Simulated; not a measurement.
# F6CoSn, r2SCAN: a self-consistent calculation at fixed positions

Program: an electronic-structure code (development build), plane waves with its own PAW datasets. The cell is strained, with displaced atoms. It was generated, and needn't be a real material.

## Input

Lengths are in Å, energies in eV and positions fractional. Keys for the starting density, mixing and convergence are left out.

```yaml
crystal:
  lattice:
    - [5.200355, 0.010108, 0.012558]
    - [-2.591424, 4.478049, -0.015868]
    - [0.005357, -2.998601, 4.602626]
  atoms:
    - { symbol: F, position: [0.471536, 0.257191, 0.253906] }
    - { symbol: F, position: [0.03434, 0.457232, 0.240989] }
    - { symbol: F, position: [0.795096, 0.849013, 0.228957] }
    - { symbol: F, position: [0.527423, 0.744815, 0.735432] }
    - { symbol: F, position: [0.976679, 0.562055, 0.751133] }
    - { symbol: F, position: [0.219909, 0.177022, 0.738882] }
    - { symbol: Co, position: [0.507334, 0.974332, 0.494028] }
    - { symbol: Sn, position: [0.019582, 0.020158, 0.97931] }
kpoints:
  mp_grid: { grid: [4, 5, 4], shift: [0.0, 0.5, 0.0] }
magnetization:
  spin_polarized: true
scf:
  occupations: { method: fermi_dirac }
hamiltonian:
  pseudopotentials: { kind: paw }
  xc: r2scan
basis:
  ecutwfc: 500
```

## Result

- Free energy: -16029.3376 eV per cell, -2003.6672 eV per atom (its zero depends on the PAW datasets)
- Energy extrapolated to zero smearing: -16029.3375 eV per cell
- Valence electrons: 73
- k-points at the start of the run: 42
- Spin: collinear
- Total spin moment of the cell: about 3.0 μB

Electrons near each atom are the smooth valence density's integral over a sphere (radii in Å: F 0.96, Co 1.39, Sn 1.40). The spheres may overlap, only waves up to 11 Å⁻¹ are summed, and the values aren't ionic charges. The spin moments are the program's own, from other spheres that don't overlap.

| Atom | Electrons | Spin moment, μB |
|---|---|---|
| F 1 | 6.67 | 0.02 |
| F 2 | 6.73 | 0.03 |
| F 3 | 6.72 | 0.03 |
| F 4 | 6.67 | 0.04 |
| F 5 | 6.73 | 0.02 |
| F 6 | 6.75 | 0.02 |
| Co 7 | 15.50 | 2.71 |
| Sn 8 | 12.54 | 0.00 |

Long-wave Fourier components of the smooth valence density, as the integral over the cell of the density times exp(-iG·r), in electrons:

| h k l | d, Å | Re | Im |
|---|---|---|---|
| 0 0 1 | 4.596 | -3.98 | 0.78 |
| 1 0 0 | 4.286 | -1.24 | -1.17 |
| 0 1 -1 | 4.269 | 1.64 | -3.13 |
| 1 -1 0 | 4.262 | -0.05 | 3.06 |
| 1 -1 1 | 3.774 | 20.0 | -0.79 |
| 1 0 -1 | 3.768 | 16.2 | -1.97 |
| 0 1 0 | 3.751 | 16.7 | 1.20 |
| 1 0 1 | 2.741 | 26.6 | 0.48 |
| 0 1 -2 | 2.738 | 22.1 | -1.17 |
| 1 -1 -1 | 2.726 | 20.6 | -3.87 |
| 2 -1 0 | 2.600 | 5.90 | -3.70 |
| 1 1 -1 | 2.596 | 2.17 | 0.17 |
| 1 -2 1 | 2.587 | 6.09 | -3.99 |
| 1 -1 2 | 2.357 | -5.54 | 1.69 |

This state isn't known to be the ground state.
